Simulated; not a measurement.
# Na2Ge2Al2WOCl4, r2SCAN: a self-consistent calculation at fixed positions

Program: an electronic-structure code (development build), plane waves with its own PAW datasets. The cell is a stack of two films. It was generated, and needn't be a real material.

## Input

Lengths are in Å, energies in eV and positions fractional. Keys for the starting density, mixing and convergence are left out.

```yaml
crystal:
  lattice:
    - [4.142053, 0.002484, 0.06195]
    - [0.004843, 8.21352, -0.108335]
    - [0.139576, -0.125195, 9.274448]
  atoms:
    - { symbol: Na, position: [0.758531, 0.442361, 0.314571] }
    - { symbol: Na, position: [0.276109, 0.218849, 0.097809] }
    - { symbol: Ge, position: [0.76479, 0.041986, 0.327908] }
    - { symbol: Ge, position: [0.24884, 0.610308, 0.105896] }
    - { symbol: Al, position: [0.262487, 0.831488, 0.324403] }
    - { symbol: Al, position: [0.746421, 0.841573, 0.104785] }
    - { symbol: W, position: [0.999288, 0.28065, 0.823366] }
    - { symbol: O, position: [0.57333, 0.288598, 0.836493] }
    - { symbol: Cl, position: [0.615524, 0.85372, 0.592918] }
    - { symbol: Cl, position: [0.109563, 0.03, 0.885862] }
    - { symbol: Cl, position: [0.09886, 0.223972, 0.577132] }
    - { symbol: Cl, position: [0.080839, 0.544106, 0.763004] }
kpoints:
  mp_grid: { grid: [4, 3, 2], shift: [0.0, 0.5, 0.5] }
magnetization:
  spin_polarized: false
scf:
  occupations: { method: fermi_dirac, width: 0.0447 }
  lower_state_search: "off"
hamiltonian:
  pseudopotentials: { kind: paw }
  xc: r2scan
basis:
  ecutwfc: 500
```

## Result

- Free energy: -27966.3177 eV per cell, -2330.5265 eV per atom (its zero depends on the PAW datasets)
- Energy extrapolated to zero smearing: -27966.2856 eV per cell
- Valence electrons: 100
- k-points at the start of the run: 12
- Spin: not polarised

Electrons near each atom are the smooth valence density's integral over a sphere (radii in Å: Na 1.40, Ge 1.40, Al 1.40, W 1.40, O 0.95, Cl 1.28). The spheres may overlap, only waves up to 11 Å⁻¹ are summed, and the values aren't ionic charges.

| Atom | Electrons |
|---|---|
| Na 1 | 8.17 |
| Na 2 | 8.32 |
| Ge 3 | 12.73 |
| Ge 4 | 12.68 |
| Al 5 | 1.80 |
| Al 6 | 1.81 |
| W 7 | 12.93 |
| O 8 | 5.74 |
| Cl 9 | 6.10 |
| Cl 10 | 6.36 |
| Cl 11 | 6.24 |
| Cl 12 | 6.26 |

Long-wave Fourier components of the smooth valence density, as its integral over the cell times exp(-iG·r), in electrons:

| h k l | d, Å | Re | Im |
|---|---|---|---|
| 0 0 1 | 9.269 | 11.5 | -2.49 |
| 0 1 0 | 8.211 | 0.09 | -20.6 |
| 0 1 -1 | 6.229 | -22.0 | -1.44 |
| 0 1 1 | 6.066 | 0.96 | -7.11 |
| 0 0 2 | 4.634 | -15.2 | 5.67 |
| 1 0 0 | 4.141 | 13.3 | -2.62 |
| 0 2 0 | 4.106 | -1.13 | -7.96 |
| 0 1 -2 | 4.083 | -11.5 | -1.36 |
| 0 1 2 | 3.991 | 21.8 | 16.1 |
| 1 0 1 | 3.824 | 9.57 | -12.8 |
| 0 2 -1 | 3.792 | 2.57 | 6.26 |
| 1 0 -1 | 3.739 | -4.01 | -32.0 |
| 0 2 1 | 3.717 | -18.7 | -27.8 |
| 1 1 0 | 3.700 | 0.40 | 1.29 |

This state isn't known to be the ground state.
